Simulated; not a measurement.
# Bi4Sn2AgS9, r2SCAN: a self-consistent calculation at fixed positions

Program: an electronic-structure code (development build), plane waves with its own PAW datasets. The cell is a known structure type with other elements put in, then strained and with its atoms displaced. It was generated, and needn't be a real material.

## Input

Lengths are in Å, energies in eV and positions fractional. Keys for the starting density, mixing and convergence are left out.

```yaml
crystal:
  lattice:
    - [0.028845, 3.799136, -0.085711]
    - [6.314771, -1.852262, 0.051775]
    - [2.478609, 0.337647, -14.792278]
  atoms:
    - { symbol: Bi, position: [0.727118, 0.486334, 0.875644] }
    - { symbol: Bi, position: [0.270598, 0.489961, 0.126739] }
    - { symbol: Bi, position: [0.349954, 0.675205, 0.568331] }
    - { symbol: Bi, position: [0.654639, 0.298287, 0.436253] }
    - { symbol: Sn, position: [0.060062, 0.100026, 0.680881] }
    - { symbol: Sn, position: [0.976535, 0.919327, 0.32006] }
    - { symbol: Ag, position: [0.992724, 0.985976, 0.009382] }
    - { symbol: S, position: [0.639204, 0.264041, 0.039036] }
    - { symbol: S, position: [0.375933, 0.733054, 0.96388] }
    - { symbol: S, position: [0.106212, 0.223237, 0.84031] }
    - { symbol: S, position: [0.88756, 0.776417, 0.149435] }
    - { symbol: S, position: [0.011781, 1.1e-05, 0.496123] }
    - { symbol: S, position: [0.711076, 0.426185, 0.616433] }
    - { symbol: S, position: [0.313479, 0.591189, 0.38841] }
    - { symbol: S, position: [0.413457, 0.814406, 0.720547] }
    - { symbol: S, position: [0.594433, 0.177983, 0.269013] }
kpoints:
  mp_grid: { grid: [5, 3, 2], shift: [0.5, 0.5, 0.5] }
magnetization:
  spin_polarized: false
scf:
  occupations: { method: fermi_dirac }
  lower_state_search: "off"
hamiltonian:
  pseudopotentials: { kind: paw }
  xc: r2scan
basis:
  ecutwfc: 500
```

## Result

- Free energy: -77481.7319 eV per cell, -4842.6082 eV per atom (its zero depends on the PAW datasets)
- Energy extrapolated to zero smearing: -77481.6603 eV per cell
- Valence electrons: 161
- k-points at the start of the run: 15
- Spin: not polarised

Electrons near each atom are the smooth valence density's integral over a sphere (radii in Å: Bi 1.40, Sn 1.40, Ag 1.40, S 1.32). The spheres may overlap, only waves up to 11 Å⁻¹ are summed, and the values aren't ionic charges.

| Atom | Electrons |
|---|---|
| Bi 1 | 12.70 |
| Bi 2 | 12.70 |
| Bi 3 | 12.90 |
| Bi 4 | 12.77 |
| Sn 5 | 12.17 |
| Sn 6 | 12.18 |
| Ag 7 | 18.15 |
| S 8 | 5.36 |
| S 9 | 5.33 |
| S 10 | 5.37 |
| S 11 | 5.42 |
| S 12 | 5.42 |
| S 13 | 5.50 |
| S 14 | 5.39 |
| S 15 | 5.37 |
| S 16 | 5.37 |

Long-wave Fourier components of the smooth valence density, as its integral over the cell times exp(-iG·r), in electrons:

| h k l | d, Å | Re | Im |
|---|---|---|---|
| 0 0 1 | 14.785 | 2.59 | -0.80 |
| 0 0 2 | 7.392 | 21.3 | -3.33 |
| 0 1 0 | 6.244 | 3.99 | -1.70 |
| 0 1 1 | 6.122 | 3.15 | -1.91 |
| 0 1 -1 | 5.442 | -2.03 | 3.94 |
| 0 1 2 | 5.208 | 6.13 | 2.62 |
| 0 0 3 | 4.928 | 16.1 | -3.54 |
| 0 1 -2 | 4.426 | -10.8 | 1.68 |
| 0 1 3 | 4.218 | 26.3 | -1.23 |
| 0 0 4 | 3.696 | -8.56 | -1.97 |
| 1 0 0 | 3.640 | 14.9 | -0.93 |
| 1 -1 0 | 3.624 | 21.1 | -0.28 |
| 1 0 1 | 3.610 | 13.8 | 0.74 |
| 0 1 -3 | 3.593 | 50.2 | 7.33 |

This state isn't known to be the ground state.
